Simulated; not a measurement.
# Ga4La2, r2SCAN: a self-consistent calculation at fixed positions

Program: an electronic-structure code (development build), plane waves with its own PAW datasets. The cell is a known structure type with other elements put in, at an estimated volume. It was generated, and needn't be a real material.

## Input

Lengths are in Å, energies in eV and positions fractional. Keys for the starting density, mixing and convergence are left out.

```yaml
crystal:
  lattice:
    - [0.0, 4.341225, 0.0]
    - [4.341225, 0.0, 0.0]
    - [2.170612, 2.170612, -6.971717]
  atoms:
    - { symbol: Ga, position: [0.416, 0.416, 0.168] }
    - { symbol: Ga, position: [0.166, 0.666, 0.668] }
    - { symbol: Ga, position: [0.334, 0.834, 0.332] }
    - { symbol: Ga, position: [0.584, 0.584, 0.832] }
    - { symbol: La, position: [0.0, 0.0, 0.0] }
    - { symbol: La, position: [0.75, 0.25, 0.5] }
kpoints:
  mp_grid: { grid: [4, 4, 3], shift: [0.0, 0.0, 0.5] }
magnetization:
  spin_polarized: false
scf:
  occupations: { method: fermi_dirac }
  lower_state_search: "off"
hamiltonian:
  pseudopotentials: { kind: paw }
  xc: r2scan
basis:
  ecutwfc: 500
```

## Result

- Free energy: -27694.8315 eV per cell, -4615.8053 eV per atom (its zero depends on the PAW datasets)
- Energy extrapolated to zero smearing: -27694.7612 eV per cell
- Valence electrons: 74
- k-points at the start of the run: 17
- Spin: not polarised

Electrons near each atom are the smooth valence density's integral over a sphere (radii in Å: Ga 1.40, La 1.40). The spheres may overlap, only waves up to 11 Å⁻¹ are summed, and the values aren't ionic charges.

| Atom | Electrons |
|---|---|
| Ga 1 | 12.41 |
| Ga 2 | 12.41 |
| Ga 3 | 12.41 |
| Ga 4 | 12.41 |
| La 5 | 8.21 |
| La 6 | 8.21 |

Long-wave Fourier components of the smooth valence density, as its integral over the cell times exp(-iG·r), in electrons:

| h k l | d, Å | Re | Im |
|---|---|---|---|
| 0 1 1 | 4.145 | -12.1 | -12.1 |
| 1 0 1 | 4.145 | -12.1 | 12.1 |
| 0 1 0 | 4.145 | -12.1 | 12.1 |
| 1 0 0 | 4.145 | -12.1 | -12.1 |
| 0 0 2 | 3.486 | -10.4 | 0.00 |
| 0 1 2 | 3.173 | 4.51 | -4.51 |
| 0 1 -1 | 3.173 | 4.51 | 4.51 |
| 1 0 2 | 3.173 | 4.51 | 4.51 |
| 1 0 -1 | 3.173 | 4.51 | -4.51 |
| 1 1 0 | 2.809 | 24.3 | 0.00 |
| 1 1 2 | 2.809 | 24.3 | 0.00 |
| 1 -1 1 | 2.809 | 24.3 | 0.00 |
| 1 -1 -1 | 2.809 | 24.3 | 0.00 |
| 0 1 3 | 2.346 | 16.0 | 16.0 |

This state isn't known to be the ground state.
